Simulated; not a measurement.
# O4Rh2, PBE +U with spin-orbit coupling: a self-consistent calculation at fixed positions

Program: an electronic-structure code (development build), plane waves with its own PAW datasets. The cell is strained, with displaced atoms. It was generated, and needn't be a real material.

## Input

Lengths are in Å, energies in eV and positions fractional. Keys for the starting density, mixing and convergence are left out.

```yaml
crystal:
  lattice:
    - [4.486287, -0.030663, -0.007687]
    - [-0.030663, 4.449449, 0.015843]
    - [-0.005292, 0.010906, 3.088705]
  atoms:
    - { symbol: O, position: [0.312944, 0.316344, 0.010849] }
    - { symbol: O, position: [0.183394, 0.809176, 0.499455] }
    - { symbol: O, position: [0.684959, 0.685942, 0.000768] }
    - { symbol: O, position: [0.802395, 0.197388, 0.511149] }
    - { symbol: Rh, position: [0.995341, 0.99222, 0.000508], spin: 1, spin_axis: [-0.00171, 0.00353, 0.99999] }
    - { symbol: Rh, position: [0.498896, 0.50208, 0.504775], spin: 1, spin_axis: [-0.00171, 0.00353, 0.99999] }
kpoints:
  mp_grid: { grid: [4, 4, 6], shift: [0.5, 0.0, 0.0] }
magnetization:
  noncollinear: true
  spin_orbit: true
scf:
  occupations: { method: gaussian, width: 0.0396 }
hamiltonian:
  pseudopotentials: { kind: paw_fr }
  xc: pbe
  hubbard:
    projectors: all-electron-ortho-atomic
    sites: [{ species: Rh, l: d, u_eff: 3.27 }]
basis:
  ecutwfc: 420
```

## Result

- Free energy: -15069.0386 eV per cell, -2511.5064 eV per atom (its zero depends on the PAW datasets)
- Energy extrapolated to zero smearing: -15069.0377 eV per cell
- Valence electrons: 58
- k-points at the start of the run: 96
- Spin: spinor wavefunctions
- Total spin moment of the cell: about (0.0, 0.0, 1.4) μB

Electrons near each atom are the smooth valence density's integral over a sphere (radii in Å: O 0.95, Rh 1.40). The spheres may overlap, only waves up to 11 Å⁻¹ are summed, and the values aren't ionic charges. The spin moments are the program's own, under a smooth weight round each atom that overlaps its neighbours', so an atom can show some of a neighbour's spin and they needn't add up to the total.

| Atom | Electrons | Spin moment (x, y, z), μB |
|---|---|---|
| O 1 | 5.72 | 0.00, 0.00, 0.21 |
| O 2 | 5.72 | 0.00, 0.00, 0.23 |
| O 3 | 5.75 | 0.00, 0.00, 0.22 |
| O 4 | 5.69 | 0.00, 0.00, 0.23 |
| Rh 5 | 16.99 | 0.00, 0.00, 0.31 |
| Rh 6 | 17.20 | 0.00, 0.00, 0.35 |

Eigenvalues of the Hubbard occupation matrices (spin and orbital together):

- Rh 5 4d: 0.44 0.44 0.46 0.46 0.76 0.88 0.96 0.97 0.98 0.98
- Rh 6 4d: 0.45 0.45 0.47 0.47 0.73 0.86 0.95 0.96 0.98 0.98

Long-wave Fourier components of the smooth valence density, as its integral over the cell times exp(-iG·r), in electrons:

| h k l | d, Å | Re | Im |
|---|---|---|---|
| 1 0 0 | 4.486 | -0.27 | 0.44 |
| 0 1 0 | 4.449 | -0.57 | 0.77 |
| 1 -1 0 | 3.181 | 24.2 | -0.31 |
| 1 1 0 | 3.138 | 24.4 | 1.01 |
| 0 0 1 | 3.089 | 0.01 | 0.26 |
| 1 0 -1 | 2.548 | 12.7 | 0.31 |
| 0 1 1 | 2.546 | 12.4 | 0.29 |
| 1 0 1 | 2.540 | 11.7 | 0.09 |
| 0 1 -1 | 2.529 | 12.2 | 0.50 |
| 2 0 0 | 2.243 | 5.90 | 0.05 |
| 0 2 0 | 2.224 | 5.65 | 0.84 |
| 1 -1 -1 | 2.224 | 12.0 | 0.35 |
| 1 -1 1 | 2.208 | 11.6 | -0.09 |
| 1 1 1 | 2.204 | -11.2 | 1.09 |

This state isn't known to be the ground state.
